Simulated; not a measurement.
# Sr2Pd3S2O2, PBE: a self-consistent calculation at fixed positions

Program: an electronic-structure code (development build), plane waves with its own PAW datasets. The cell is a known structure type with other elements put in, then strained and with its atoms displaced. It was generated, and needn't be a real material.

## Input

Lengths are in Å, energies in eV and positions fractional. Keys for the starting density, mixing and convergence are left out.

```yaml
crystal:
  lattice:
    - [-0.142912, 3.892191, -0.025108]
    - [3.946874, -0.142912, -0.033531]
    - [1.979895, 1.932982, -9.000414]
  atoms:
    - { symbol: Sr, position: [0.581766, 0.589226, 0.817452] }
    - { symbol: Sr, position: [0.403484, 0.411689, 0.191016] }
    - { symbol: Pd, position: [0.979963, 0.997132, 0.998257] }
    - { symbol: S, position: [0.169481, 0.140712, 0.661116] }
    - { symbol: S, position: [0.835937, 0.825775, 0.345724] }
    - { symbol: Pd, position: [0.254479, 0.745986, 0.497445] }
    - { symbol: Pd, position: [0.746051, 0.262163, 0.499797] }
    - { symbol: O, position: [0.009959, 0.498906, 0.002811] }
    - { symbol: O, position: [0.486365, 0.001704, 0.999521] }
kpoints:
  mp_grid: { grid: [5, 5, 2], shift: [0.5, 0.5, 0.0] }
magnetization:
  spin_polarized: false
scf:
  occupations: { method: fermi_dirac }
  lower_state_search: "off"
hamiltonian:
  pseudopotentials: { kind: paw }
  xc: pbe
basis:
  ecutwfc: 420
```

## Result

- Free energy: -30950.3352 eV per cell, -3438.9261 eV per atom (its zero depends on the PAW datasets)
- Energy extrapolated to zero smearing: -30950.2022 eV per cell
- Valence electrons: 98
- k-points at the start of the run: 26
- Spin: not polarised

Electrons near each atom are the smooth valence density's integral over a sphere (radii in Å: Sr 1.40, Pd 1.40, S 1.32, O 0.95). The spheres may overlap, only waves up to 11 Å⁻¹ are summed, and the values aren't ionic charges.

| Atom | Electrons |
|---|---|
| Sr 1 | 8.16 |
| Sr 2 | 8.14 |
| Pd 3 | 17.95 |
| S 4 | 5.53 |
| S 5 | 5.61 |
| Pd 6 | 17.60 |
| Pd 7 | 17.59 |
| O 8 | 5.75 |
| O 9 | 5.77 |

Long-wave Fourier components of the smooth valence density, as its integral over the cell times exp(-iG·r), in electrons:

| h k l | d, Å | Re | Im |
|---|---|---|---|
| 0 0 1 | 8.970 | -4.46 | -0.24 |
| 0 0 2 | 4.485 | 41.7 | 1.33 |
| 0 1 1 | 3.861 | 8.29 | 0.94 |
| 0 1 0 | 3.833 | 6.02 | 0.63 |
| 1 0 1 | 3.807 | 7.46 | 0.68 |
| 1 0 0 | 3.785 | 6.25 | 0.40 |
| 0 1 2 | 3.317 | 7.00 | 0.11 |
| 1 0 2 | 3.278 | 8.14 | 1.24 |
| 0 1 -1 | 3.262 | 9.10 | -0.84 |
| 1 0 -1 | 3.237 | 8.74 | 0.90 |
| 0 0 3 | 2.990 | -6.25 | -0.10 |
| 1 -1 0 | 2.872 | -6.34 | 0.40 |
| 1 -1 -1 | 2.738 | 24.4 | 1.72 |
| 1 -1 1 | 2.733 | 24.8 | 2.34 |

This state isn't known to be the ground state.
